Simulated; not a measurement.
# Dy6Ba2MoMn, a composed functional: a self-consistent calculation at fixed positions

Program: an electronic-structure code (development build), plane waves with its own PAW datasets. The cell is disordered. It was generated, and needn't be a real material.

## Input

Lengths are in Å, energies in eV and positions fractional. Keys for the starting density, mixing and convergence are left out.

```yaml
crystal:
  lattice:
    - [6.885923, 0.330345, -0.381241]
    - [-1.282142, 6.516688, -0.541612]
    - [0.911358, -0.348532, 5.987472]
  atoms:
    - { symbol: Dy, position: [0.782233, 0.728718, 0.654389] }
    - { symbol: Dy, position: [0.00514, 0.143779, 0.852315] }
    - { symbol: Dy, position: [0.06306, 0.026912, 0.33913] }
    - { symbol: Dy, position: [0.022409, 0.604933, 0.037249] }
    - { symbol: Dy, position: [0.407249, 0.41366, 0.913217] }
    - { symbol: Dy, position: [0.248123, 0.508765, 0.488026] }
    - { symbol: Ba, position: [0.633528, 0.818011, 0.19807] }
    - { symbol: Ba, position: [0.675744, 0.332153, 0.286247] }
    - { symbol: Mo, position: [0.344505, 0.984402, 0.959675] }
    - { symbol: Mn, position: [0.407092, 0.081248, 0.562291] }
kpoints:
  mp_grid: { grid: [3, 3, 3], shift: [0.5, 0.5, 0.0] }
magnetization:
  spin_polarized: false
scf:
  occupations: { method: fermi_dirac }
  lower_state_search: "off"
hamiltonian:
  pseudopotentials: { kind: paw }
  xc:
    exchange: { pbe: { weight: 1.0, kappa: 1.047, mu: 0.1672 } }
    correlation: lda
basis:
  ecutwfc: 420
```

## Result

- Free energy: -84494.8502 eV per cell, -8449.4850 eV per atom (its zero depends on the PAW datasets)
- Energy extrapolated to zero smearing: -84492.7410 eV per cell
- Valence electrons: 169
- k-points at the start of the run: 14
- Spin: not polarised

Electrons near each atom are the smooth valence density's integral over a sphere (radii in Å: Dy 1.40, Ba 1.40, Mo 1.40, Mn 1.40). The spheres may overlap, only waves up to 11 Å⁻¹ are summed, and the values aren't ionic charges.

| Atom | Electrons |
|---|---|
| Dy 1 | 18.07 |
| Dy 2 | 18.15 |
| Dy 3 | 18.18 |
| Dy 4 | 18.14 |
| Dy 5 | 18.18 |
| Dy 6 | 17.97 |
| Ba 7 | 7.70 |
| Ba 8 | 7.63 |
| Mo 9 | 12.60 |
| Mn 10 | 14.41 |

Long-wave Fourier components of the smooth valence density, as its integral over the cell times exp(-iG·r), in electrons:

| h k l | d, Å | Re | Im |
|---|---|---|---|
| 1 0 0 | 6.819 | 13.7 | -25.4 |
| 0 1 0 | 6.518 | 2.83 | -1.93 |
| 0 0 1 | 5.968 | 5.59 | 11.3 |
| 1 -1 0 | 5.044 | 29.4 | -7.36 |
| 0 1 -1 | 4.785 | -11.4 | -0.97 |
| 1 0 1 | 4.658 | 6.77 | -8.40 |
| 1 1 0 | 4.437 | -14.0 | 8.99 |
| 1 0 -1 | 4.341 | 7.71 | 5.32 |
| 1 -1 1 | 4.228 | -11.4 | 10.3 |
| 0 1 1 | 4.098 | -4.27 | -6.32 |
| 1 1 -1 | 3.666 | 6.17 | 11.5 |
| 1 -1 -1 | 3.562 | -5.42 | -18.8 |
| 1 1 1 | 3.464 | 5.24 | -19.0 |
| 2 0 0 | 3.409 | 13.8 | 14.1 |

This state isn't known to be the ground state.
